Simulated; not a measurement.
# CuWNa2O2, HSE06: a self-consistent calculation at fixed positions

Program: an electronic-structure code (development build), plane waves with its own PAW datasets. The cell is a known structure type with other elements put in, at an estimated volume. It was generated, and needn't be a real material.

## Input

Lengths are in Å, energies in eV and positions fractional. Keys for the starting density, mixing and convergence are left out.

```yaml
crystal:
  lattice:
    - [0.0, 4.063167, 0.0]
    - [4.063167, 0.0, 0.0]
    - [2.031584, 2.031584, -5.113468]
  atoms:
    - { symbol: Cu, position: [0.0, 0.0, 0.0], spin: 1.0 }
    - { symbol: W, position: [0.581, 0.581, 0.838], spin: -1.0 }
    - { symbol: Na, position: [0.266, 0.766, 0.468] }
    - { symbol: Na, position: [0.766, 0.266, 0.468] }
    - { symbol: O, position: [0.833, 0.833, 0.334] }
    - { symbol: O, position: [0.159, 0.159, 0.682] }
kpoints:
  mp_grid: { grid: [5, 5, 4], shift: [0, 0, 0] }
magnetization:
  spin_polarized: true
scf:
  occupations: { method: gaussian, width: 0.225 }
hamiltonian:
  pseudopotentials: { kind: paw }
  xc: hse06
basis:
  ecutwfc: 420
```

## Result

- Free energy: -21110.6704 eV per cell, -3518.4451 eV per atom (its zero depends on the PAW datasets)
- Energy extrapolated to zero smearing: -21110.6593 eV per cell
- Valence electrons: 63
- k-points at the start of the run: 33
- Spin: collinear
- Total spin moment of the cell: about -5.0 μB

Electrons near each atom are the smooth valence density's integral over a sphere (radii in Å: Cu 1.40, W 1.40, Na 1.40, O 0.95). The spheres may overlap, only waves up to 11 Å⁻¹ are summed, and the values aren't ionic charges. The spin moments are the program's own, from other spheres that don't overlap.

| Atom | Electrons | Spin moment, μB |
|---|---|---|
| Cu 1 | 20.11 | 0.13 |
| W 2 | 12.08 | -2.93 |
| Na 3 | 8.79 | -0.01 |
| Na 4 | 8.79 | -0.01 |
| O 5 | 5.81 | -0.10 |
| O 6 | 5.79 | -0.14 |

Long-wave Fourier components of the smooth valence density, as its integral over the cell times exp(-iG·r), in electrons:

| h k l | d, Å | Re | Im |
|---|---|---|---|
| 0 0 1 | 5.114 | 2.27 | 6.32 |
| 0 1 0 | 3.776 | 13.2 | 4.60 |
| 1 0 0 | 3.776 | 13.2 | 4.60 |
| 0 1 1 | 3.776 | 13.2 | -4.60 |
| 1 0 1 | 3.776 | 13.2 | -4.60 |
| 1 1 1 | 2.873 | 16.9 | 0.00 |
| 1 -1 0 | 2.873 | 16.9 | 0.00 |
| 0 1 -1 | 2.612 | 5.03 | 5.60 |
| 1 0 -1 | 2.612 | 5.03 | 5.60 |
| 0 1 2 | 2.612 | 5.03 | -5.60 |
| 1 0 2 | 2.612 | 5.03 | -5.60 |
| 0 0 2 | 2.557 | 17.6 | 10.8 |
| 1 1 0 | 2.505 | 24.7 | -7.64 |
| 1 1 2 | 2.505 | 24.7 | 7.64 |

This state isn't known to be the ground state.
